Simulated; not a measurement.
# La3Ge7, PBE0: a self-consistent calculation at fixed positions

Program: an electronic-structure code (development build), plane waves with its own PAW datasets. The cell is a known structure type with other elements put in, then strained and with its atoms displaced. It was generated, and needn't be a real material.

## Input

Lengths are in Å, energies in eV and positions fractional. Keys for the starting density, mixing and convergence are left out.

```yaml
crystal:
  lattice:
    - [4.242961, 0.003433, 0.000563]
    - [2.111691, -12.149123, -0.031232]
    - [-0.000574, -0.011265, -4.33945]
  atoms:
    - { symbol: La, position: [0.011022, 0.997649, 0.007092] }
    - { symbol: La, position: [0.16951, 0.643462, 0.00046] }
    - { symbol: La, position: [0.828416, 0.370725, 0.992565] }
    - { symbol: Ge, position: [0.498424, 0.004704, 0.49712] }
    - { symbol: Ge, position: [0.393419, 0.185428, 0.955023] }
    - { symbol: Ge, position: [0.585392, 0.810119, 0.994818] }
    - { symbol: Ge, position: [0.122362, 0.81768, 0.487276] }
    - { symbol: Ge, position: [0.904837, 0.192205, 0.509373] }
    - { symbol: Ge, position: [0.224396, 0.435296, 0.488448] }
    - { symbol: Ge, position: [0.709759, 0.586759, 0.52057] }
kpoints:
  mp_grid: { grid: [3, 1, 3], shift: [0, 0, 0] }
magnetization:
  spin_polarized: false
scf:
  occupations: { method: gaussian, width: 0.1154 }
hamiltonian:
  pseudopotentials: { kind: paw }
  xc: pbe0
basis:
  ecutwfc: 420
```

## Result

The hybrid ran on the mesh above. Its free energy and density were then corrected to a 4×2×4 mesh, by adding the change that a PBE run showed between the two meshes.

- Free energy: -48836.0591 eV per cell, -4883.6059 eV per atom (its zero depends on the PAW datasets)
- Valence electrons: 131
- k-points at the start of the run: 5
- Spin: not polarised

Electrons near each atom are the smooth valence density's integral over a sphere (radii in Å: La 1.40, Ge 1.40). The spheres may overlap, only waves up to 11 Å⁻¹ are summed, and the values aren't ionic charges.

| Atom | Electrons |
|---|---|
| La 1 | 8.36 |
| La 2 | 8.31 |
| La 3 | 8.27 |
| Ge 4 | 12.83 |
| Ge 5 | 12.80 |
| Ge 6 | 12.86 |
| Ge 7 | 12.84 |
| Ge 8 | 12.80 |
| Ge 9 | 12.92 |
| Ge 10 | 12.89 |

Long-wave Fourier components of the smooth valence density, as its integral over the cell times exp(-iG·r), in electrons:

| h k l | d, Å | Re | Im |
|---|---|---|---|
| 0 1 0 | 12.151 | 7.12 | 1.85 |
| 0 2 0 | 6.075 | -2.55 | -1.70 |
| 0 0 1 | 4.339 | -15.2 | 3.75 |
| 1 0 0 | 4.181 | -1.14 | -3.50 |
| 1 1 0 | 4.179 | -9.14 | -5.39 |
| 0 1 1 | 4.093 | 9.69 | 0.34 |
| 0 1 -1 | 4.080 | 3.45 | 0.21 |
| 0 3 0 | 4.050 | -16.9 | -0.35 |
| 1 -1 0 | 3.761 | -7.24 | 2.11 |
| 1 2 0 | 3.756 | 3.35 | 3.03 |
| 0 2 1 | 3.540 | -14.3 | -1.04 |
| 0 2 -1 | 3.522 | -23.2 | 3.97 |
| 1 -2 0 | 3.199 | -14.8 | -4.99 |
| 1 3 0 | 3.194 | -17.1 | 5.20 |

This state isn't known to be the ground state.
